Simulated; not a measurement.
# Cu2Cr4Se7Sn, r2SCAN: a self-consistent calculation at fixed positions

Program: an electronic-structure code (development build), plane waves with its own PAW datasets. The cell is a crystal's, with a point defect. It was generated, and needn't be a real material.

## Input

Lengths are in Å, energies in eV and positions fractional. Keys for the starting density, mixing and convergence are left out.

```yaml
crystal:
  lattice:
    - [-0.193278, 5.05012, 5.307016]
    - [5.121143, -0.115052, 5.22879]
    - [5.098031, 4.948782, -0.09194]
  atoms:
    - { symbol: Cu, position: [0.131686, 0.125886, 0.120329] }
    - { symbol: Cu, position: [0.879016, 0.880599, 0.874312] }
    - { symbol: Cr, position: [0.502668, 0.499708, 0.49862] }
    - { symbol: Cr, position: [0.99871, 0.497183, 0.510573] }
    - { symbol: Cr, position: [0.505464, 0.497166, 0.004593] }
    - { symbol: Cr, position: [0.501231, 0.001546, 0.496506] }
    - { symbol: Se, position: [0.254997, 0.266636, 0.260117] }
    - { symbol: Se, position: [0.270641, 0.744505, 0.74198] }
    - { symbol: Se, position: [0.256026, 0.254359, 0.734189] }
    - { symbol: Se, position: [0.745403, 0.268539, 0.742479] }
    - { symbol: Sn, position: [0.724268, 0.263258, 0.2587] }
    - { symbol: Se, position: [0.741358, 0.746144, 0.74656] }
    - { symbol: Se, position: [0.247478, 0.724238, 0.258826] }
    - { symbol: Se, position: [0.745215, 0.740056, 0.27063] }
kpoints:
  mp_grid: { grid: [3, 3, 3], shift: [0.0, 0.5, 0.5] }
magnetization:
  spin_polarized: false
scf:
  occupations: { method: methfessel_paxton, width: 0.0125 }
  lower_state_search: "off"
hamiltonian:
  pseudopotentials: { kind: paw }
  xc: r2scan
basis:
  ecutwfc: 500
```

## Result

- Free energy: -71178.2598 eV per cell, -5084.1614 eV per atom (its zero depends on the PAW datasets)
- Energy extrapolated to zero smearing: -71178.2598 eV per cell
- Valence electrons: 220
- k-points at the start of the run: 14
- Spin: not polarised

Electrons near each atom are the smooth valence density's integral over a sphere (radii in Å: Cu 1.40, Cr 1.40, Se 1.40, Sn 1.40). The spheres may overlap, only waves up to 11 Å⁻¹ are summed, and the values aren't ionic charges.

| Atom | Electrons |
|---|---|
| Cu 1 | 18.71 |
| Cu 2 | 18.70 |
| Cr 3 | 13.40 |
| Cr 4 | 13.36 |
| Cr 5 | 13.44 |
| Cr 6 | 13.36 |
| Se 7 | 15.18 |
| Se 8 | 15.09 |
| Se 9 | 15.18 |
| Se 10 | 15.16 |
| Sn 11 | 12.54 |
| Se 12 | 15.17 |
| Se 13 | 15.13 |
| Se 14 | 15.14 |

Long-wave Fourier components of the smooth valence density, as its integral over the cell times exp(-iG·r), in electrons:

| h k l | d, Å | Re | Im |
|---|---|---|---|
| 1 0 0 | 6.135 | -6.41 | -2.42 |
| 0 1 0 | 6.018 | -8.19 | 1.29 |
| 0 0 1 | 5.972 | -6.92 | 2.98 |
| 1 1 1 | 5.837 | 8.83 | 2.24 |
| 1 1 0 | 5.312 | -2.36 | 0.76 |
| 0 1 1 | 5.201 | 3.59 | 2.20 |
| 1 0 1 | 5.054 | -2.39 | 0.89 |
| 1 0 -1 | 3.778 | 35.0 | -1.62 |
| 1 -1 0 | 3.703 | 34.8 | -0.66 |
| 0 1 -1 | 3.668 | 29.4 | -2.91 |
| 1 2 1 | 3.657 | -29.9 | 1.92 |
| 2 1 1 | 3.655 | -34.6 | -0.16 |
| 1 1 2 | 3.550 | -29.0 | -2.02 |
| 2 1 0 | 3.220 | -36.5 | -0.47 |

This state isn't known to be the ground state.
